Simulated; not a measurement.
# Cr2H2Br2, PBE: a self-consistent calculation at fixed positions

Program: an electronic-structure code (development build), plane waves with its own PAW datasets. The cell is a known structure type with other elements put in, at an estimated volume. It was generated, and needn't be a real material.

## Input

Lengths are in Å, energies in eV and positions fractional. Keys for the starting density, mixing and convergence are left out.

```yaml
crystal:
  lattice:
    - [3.523915, 0.0, 0.0]
    - [0.0, 3.523915, 0.0]
    - [0.0, 0.0, 7.225944]
  atoms:
    - { symbol: Cr, position: [0.0, 0.5, 0.14] }
    - { symbol: Cr, position: [0.5, 0.0, 0.86] }
    - { symbol: H, position: [0.0, 0.0, 0.0] }
    - { symbol: H, position: [0.5, 0.5, 0.0] }
    - { symbol: Br, position: [0.0, 0.5, 0.67] }
    - { symbol: Br, position: [0.5, 0.0, 0.33] }
kpoints:
  mp_grid: { grid: [5, 5, 3], shift: [0.5, 0.5, 0.0] }
magnetization:
  spin_polarized: false
scf:
  occupations: { method: fermi_dirac }
  lower_state_search: "off"
hamiltonian:
  pseudopotentials: { kind: paw }
  xc: pbe
basis:
  ecutwfc: 420
```

## Result

- Free energy: -12350.5821 eV per cell, -2058.4303 eV per atom (its zero depends on the PAW datasets)
- Energy extrapolated to zero smearing: -12350.3980 eV per cell
- Valence electrons: 44
- k-points at the start of the run: 12
- Spin: not polarised

Electrons near each atom are the smooth valence density's integral over a sphere (radii in Å: Cr 1.40, H 0.66, Br 1.40). The spheres may overlap, only waves up to 11 Å⁻¹ are summed, and the values aren't ionic charges.

| Atom | Electrons |
|---|---|
| Cr 1 | 12.91 |
| Cr 2 | 12.91 |
| H 3 | 0.64 |
| H 4 | 0.64 |
| Br 5 | 6.04 |
| Br 6 | 6.04 |

Long-wave Fourier components of the smooth valence density, as its integral over the cell times exp(-iG·r), in electrons:

| h k l | d, Å | Re | Im |
|---|---|---|---|
| 0 0 1 | 7.226 | 12.5 | 0.00 |
| 0 0 2 | 3.613 | -6.20 | 0.00 |
| 0 1 1 | 3.167 | 0.00 | 9.35 |
| 0 1 -1 | 3.167 | 0.00 | -9.35 |
| 1 0 1 | 3.167 | 0.00 | -9.35 |
| 1 0 -1 | 3.167 | 0.00 | 9.35 |
| 0 1 2 | 2.523 | 0.00 | 19.4 |
| 0 1 -2 | 2.523 | 0.00 | -19.4 |
| 1 0 2 | 2.523 | 0.00 | -19.4 |
| 1 0 -2 | 2.523 | 0.00 | 19.4 |
| 1 1 0 | 2.492 | -18.9 | 0.00 |
| 1 -1 0 | 2.492 | -18.9 | 0.00 |
| 0 0 3 | 2.409 | -9.41 | 0.00 |
| 1 1 1 | 2.356 | -7.36 | 0.00 |

This state isn't known to be the ground state.
